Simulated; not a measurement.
# GdBi2O4I, PBE: a self-consistent calculation at fixed positions

Program: an electronic-structure code (development build), plane waves with its own PAW datasets. The cell is strained, with displaced atoms. It was generated, and needn't be a real material.

## Input

Lengths are in Å, energies in eV and positions fractional. Keys for the starting density, mixing and convergence are left out.

```yaml
crystal:
  lattice:
    - [3.839414, -0.038879, -0.026106]
    - [-0.038879, 3.74853, 0.090626]
    - [-0.063694, 0.221111, 9.927522]
  atoms:
    - { symbol: Gd, position: [0.993238, 0.0055, 0.005802] }
    - { symbol: Bi, position: [0.560425, 0.515894, 0.730618] }
    - { symbol: Bi, position: [0.554369, 0.498337, 0.25087] }
    - { symbol: O, position: [0.524494, 0.987472, 0.8614] }
    - { symbol: O, position: [0.981059, 0.490616, 0.863492] }
    - { symbol: O, position: [0.533928, 0.000767, 0.141888] }
    - { symbol: O, position: [0.024096, 0.491037, 0.153605] }
    - { symbol: I, position: [0.008212, 0.040565, 0.508725] }
kpoints:
  mp_grid: { grid: [5, 5, 2], shift: [0.0, 0.0, 0.0] }
magnetization:
  spin_polarized: false
scf:
  occupations: { method: fermi_dirac }
  lower_state_search: "off"
hamiltonian:
  pseudopotentials: { kind: paw }
  xc: pbe
basis:
  ecutwfc: 420
```

## Result

- Free energy: -43904.3335 eV per cell, -5488.0417 eV per atom (its zero depends on the PAW datasets)
- Energy extrapolated to zero smearing: -43903.9892 eV per cell
- Valence electrons: 89
- k-points at the start of the run: 26
- Spin: not polarised

Electrons near each atom are the smooth valence density's integral over a sphere (radii in Å: Gd 1.40, Bi 1.40, O 0.95, I 1.40). The spheres may overlap, only waves up to 11 Å⁻¹ are summed, and the values aren't ionic charges.

| Atom | Electrons |
|---|---|
| Gd 1 | 15.99 |
| Bi 2 | 12.77 |
| Bi 3 | 12.94 |
| O 4 | 5.66 |
| O 5 | 5.70 |
| O 6 | 5.76 |
| O 7 | 5.76 |
| I 8 | 15.14 |

Long-wave Fourier components of the smooth valence density, as its integral over the cell times exp(-iG·r), in electrons:

| h k l | d, Å | Re | Im |
|---|---|---|---|
| 0 0 1 | 9.919 | 13.7 | -0.27 |
| 0 0 2 | 4.959 | 0.82 | -4.75 |
| 1 0 0 | 3.839 | 6.65 | 8.41 |
| 0 1 0 | 3.745 | 4.98 | -2.81 |
| 1 0 -1 | 3.595 | 2.54 | 1.69 |
| 1 0 1 | 3.565 | 0.43 | 1.85 |
| 0 1 1 | 3.558 | 1.15 | 2.83 |
| 0 1 -1 | 3.451 | 3.48 | 1.70 |
| 0 0 3 | 3.306 | -13.4 | 2.87 |
| 0 1 2 | 3.057 | 36.4 | -3.85 |
| 1 0 -2 | 3.054 | 35.4 | -5.65 |
| 1 0 2 | 3.017 | 34.4 | -5.69 |
| 0 1 -2 | 2.924 | 35.8 | -3.08 |
| 1 -1 0 | 2.708 | 15.3 | 0.74 |

This state isn't known to be the ground state.
